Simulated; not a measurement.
# Ho2Cl2O4H4, PBE: a self-consistent calculation at fixed positions

Program: an electronic-structure code (development build), plane waves with its own PAW datasets. The cell is a slab in vacuum. It was generated, and needn't be a real material.

## Input

Lengths are in Å, energies in eV and positions fractional. Keys for the starting density, mixing and convergence are left out.

```yaml
crystal:
  lattice:
    - [6.232301, 0.0, 0.0]
    - [-1.971297, -6.128398, 0.0]
    - [0.0, 0.0, 13.152905]
  atoms:
    - { symbol: Ho, position: [0.293451, 0.141615, 0.065516] }
    - { symbol: Ho, position: [0.716436, 0.922939, 0.20265] }
    - { symbol: Cl, position: [0.243159, 0.455013, 0.195589] }
    - { symbol: Cl, position: [0.776383, 0.585036, 0.065296] }
    - { symbol: O, position: [0.113454, 0.928105, 0.194357] }
    - { symbol: O, position: [0.900836, 0.099946, 0.066627] }
    - { symbol: H, position: [0.132056, 0.80069, 0.201645] }
    - { symbol: H, position: [0.872116, 0.240321, 0.069113] }
    - { symbol: O, position: [0.564807, 0.202824, 0.195965] }
    - { symbol: O, position: [0.468201, 0.850889, 0.075516] }
    - { symbol: H, position: [0.676161, 0.336895, 0.199627] }
    - { symbol: H, position: [0.344431, 0.71623, 0.072737] }
kpoints:
  mp_grid: { grid: [3, 3, 1], shift: [0.5, 0.0, 0.0] }
magnetization:
  spin_polarized: false
scf:
  occupations: { method: fermi_dirac }
  lower_state_search: "off"
hamiltonian:
  pseudopotentials: { kind: paw }
  xc: pbe
basis:
  ecutwfc: 420
```

## Result

- Free energy: -27133.7756 eV per cell, -2261.1480 eV per atom (its zero depends on the PAW datasets)
- Energy extrapolated to zero smearing: -27133.0188 eV per cell
- Valence electrons: 84
- k-points at the start of the run: 5
- Spin: not polarised

Electrons near each atom are the smooth valence density's integral over a sphere (radii in Å: Ho 1.40, Cl 1.28, O 0.95, H 0.66). The spheres may overlap, only waves up to 11 Å⁻¹ are summed, and the values aren't ionic charges.

| Atom | Electrons |
|---|---|
| Ho 1 | 18.83 |
| Ho 2 | 18.89 |
| Cl 3 | 6.19 |
| Cl 4 | 6.16 |
| O 5 | 5.91 |
| O 6 | 5.81 |
| H 7 | 1.36 |
| H 8 | 1.04 |
| O 9 | 5.86 |
| O 10 | 5.81 |
| H 11 | 1.17 |
| H 12 | 1.05 |

Long-wave Fourier components of the smooth valence density, as its integral over the cell times exp(-iG·r), in electrons:

| h k l | d, Å | Re | Im |
|---|---|---|---|
| 0 0 1 | 13.153 | 50.2 | -55.7 |
| 0 0 2 | 6.577 | -5.35 | -51.3 |
| 0 1 0 | 6.128 | 31.1 | -5.95 |
| 1 0 0 | 5.933 | -8.95 | 0.98 |
| 0 1 1 | 5.555 | 17.6 | -29.5 |
| 0 1 -1 | 5.555 | 17.9 | 14.0 |
| 1 0 1 | 5.408 | 0.45 | 0.76 |
| 1 0 -1 | 5.408 | -11.0 | -11.5 |
| 1 -1 0 | 5.117 | 12.5 | 2.20 |
| 1 -1 1 | 4.769 | 16.2 | -11.8 |
| 1 -1 -1 | 4.769 | 1.74 | 1.66 |
| 0 1 2 | 4.484 | -8.97 | -28.8 |
| 0 1 -2 | 4.484 | 0.25 | 9.90 |
| 1 0 2 | 4.405 | -0.79 | -8.04 |

This state isn't known to be the ground state.
